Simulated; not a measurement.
# Bi4O8, PBE: a self-consistent calculation at fixed positions

Program: an electronic-structure code (development build), plane waves with its own PAW datasets. The cell is a slab in vacuum. It was generated, and needn't be a real material.

## Input

Lengths are in Å, energies in eV and positions fractional. Keys for the starting density, mixing and convergence are left out.

```yaml
crystal:
  lattice:
    - [3.87719, 0.0, 0.0]
    - [1.941002, -3.338876, 0.0]
    - [0.0, 0.0, 22.839289]
  atoms:
    - { symbol: Bi, position: [0.156303, 0.160864, 0.067154] }
    - { symbol: Bi, position: [0.511997, 0.505413, 0.206782] }
    - { symbol: Bi, position: [0.83816, 0.85359, 0.343686] }
    - { symbol: Bi, position: [0.177963, 0.192126, 0.480772] }
    - { symbol: O, position: [0.471611, 0.517623, 0.1088] }
    - { symbol: O, position: [0.843934, 0.844249, 0.243938] }
    - { symbol: O, position: [0.1969, 0.167099, 0.374964] }
    - { symbol: O, position: [0.563851, 0.481118, 0.512229] }
    - { symbol: O, position: [0.829917, 0.847249, 0.038051] }
    - { symbol: O, position: [0.188839, 0.181675, 0.173811] }
    - { symbol: O, position: [0.504679, 0.504547, 0.311613] }
    - { symbol: O, position: [0.838196, 0.874622, 0.447165] }
kpoints:
  mp_grid: { grid: [5, 5, 1], shift: [0.5, 0.5, 0.0] }
magnetization:
  spin_polarized: false
scf:
  occupations: { method: fermi_dirac }
  lower_state_search: "off"
hamiltonian:
  pseudopotentials: { kind: paw }
  xc: pbe
basis:
  ecutwfc: 420
```

## Result

- Free energy: -54115.3541 eV per cell, -4509.6128 eV per atom (its zero depends on the PAW datasets)
- Energy extrapolated to zero smearing: -54115.2502 eV per cell
- Valence electrons: 108
- k-points at the start of the run: 13
- Spin: not polarised

Electrons near each atom are the smooth valence density's integral over a sphere (radii in Å: Bi 1.40, O 0.95). The spheres may overlap, only waves up to 11 Å⁻¹ are summed, and the values aren't ionic charges.

| Atom | Electrons |
|---|---|
| Bi 1 | 12.59 |
| Bi 2 | 12.66 |
| Bi 3 | 12.68 |
| Bi 4 | 12.63 |
| O 5 | 5.60 |
| O 6 | 5.60 |
| O 7 | 5.61 |
| O 8 | 5.53 |
| O 9 | 5.54 |
| O 10 | 5.60 |
| O 11 | 5.60 |
| O 12 | 5.60 |

Long-wave Fourier components of the smooth valence density, as its integral over the cell times exp(-iG·r), in electrons:

| h k l | d, Å | Re | Im |
|---|---|---|---|
| 0 0 1 | 22.839 | -10.1 | -62.0 |
| 0 0 2 | 11.420 | 9.01 | -2.46 |
| 0 0 3 | 7.613 | -9.10 | -18.5 |
| 0 0 4 | 5.710 | 9.27 | -6.77 |
| 0 0 5 | 4.568 | -10.3 | -9.59 |
| 0 0 6 | 3.807 | 12.4 | -14.7 |
| 1 1 0 | 3.354 | -1.29 | -2.01 |
| 1 0 0 | 3.352 | 1.42 | -2.45 |
| 0 1 0 | 3.339 | 3.10 | -5.29 |
| 1 1 1 | 3.318 | 6.70 | -5.82 |
| 1 1 -1 | 3.318 | 0.37 | -0.26 |
| 1 0 1 | 3.316 | -0.46 | -1.35 |
| 1 0 -1 | 3.316 | -3.34 | -6.16 |
| 0 1 1 | 3.304 | -0.64 | 1.15 |

This state isn't known to be the ground state.
